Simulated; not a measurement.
# InAg2Nd, BLYP: a self-consistent calculation at fixed positions

Program: an electronic-structure code (development build), plane waves with its own PAW datasets. The cell is a known structure type with other elements put in, then strained and with its atoms displaced. It was generated, and needn't be a real material.

## Input

Lengths are in Å, energies in eV and positions fractional. Keys for the starting density, mixing and convergence are left out.

```yaml
crystal:
  lattice:
    - [-0.026066, 3.526175, 3.533199]
    - [3.459548, -0.023902, 3.531035]
    - [3.448225, 3.512688, -0.01258]
  atoms:
    - { symbol: In, position: [0.001306, 0.08106, 0.926463] }
    - { symbol: Ag, position: [0.233247, 0.268133, 0.260981] }
    - { symbol: Ag, position: [0.748621, 0.766149, 0.713218] }
    - { symbol: Nd, position: [0.51334, 0.483176, 0.507679], spin: 3.0 }
kpoints:
  mp_grid: { grid: [5, 5, 5], shift: [0.5, 0.0, 0.5] }
magnetization:
  spin_polarized: true
scf:
  occupations: { method: cold, width: 0.0223 }
hamiltonian:
  pseudopotentials: { kind: paw }
  xc: blyp
basis:
  ecutwfc: 420
```

## Result

- Free energy: -28176.8888 eV per cell, -7044.2222 eV per atom (its zero depends on the PAW datasets)
- Energy extrapolated to zero smearing: -28176.8887 eV per cell
- Valence electrons: 65
- k-points at the start of the run: 63
- Spin: collinear
- Total spin moment of the cell: about 3.4 μB

Electrons near each atom are the smooth valence density's integral over a sphere (radii in Å: In 1.40, Ag 1.40, Nd 1.40). The spheres may overlap, only waves up to 11 Å⁻¹ are summed, and the values aren't ionic charges. The spin moments are the program's own, from other spheres that don't overlap.

| Atom | Electrons | Spin moment, μB |
|---|---|---|
| In 1 | 11.58 | -0.01 |
| Ag 2 | 18.20 | 0.00 |
| Ag 3 | 18.19 | 0.00 |
| Nd 4 | 11.65 | 3.22 |

Long-wave Fourier components of the smooth valence density, as its integral over the cell times exp(-iG·r), in electrons:

| h k l | d, Å | Re | Im |
|---|---|---|---|
| 1 0 0 | 4.071 | 2.00 | 0.76 |
| 0 1 0 | 4.068 | -0.81 | -5.55 |
| 0 0 1 | 4.050 | -4.93 | 4.27 |
| 1 1 1 | 4.031 | 3.75 | -0.19 |
| 1 1 0 | 3.538 | -12.7 | -2.67 |
| 1 0 1 | 3.531 | -12.1 | -1.12 |
| 0 1 1 | 3.467 | -11.2 | 0.78 |
| 0 1 -1 | 2.503 | 29.6 | -8.43 |
| 2 1 1 | 2.496 | 32.7 | 0.94 |
| 1 -1 0 | 2.487 | 31.6 | 5.58 |
| 1 0 -1 | 2.482 | 31.6 | -3.48 |
| 1 2 1 | 2.471 | 31.4 | -4.56 |
| 1 1 2 | 2.461 | 31.0 | 4.35 |
| 1 -1 1 | 2.133 | -2.42 | 4.72 |

This state isn't known to be the ground state. An open f shell has many self-consistent states, and a run often ends in a higher one.
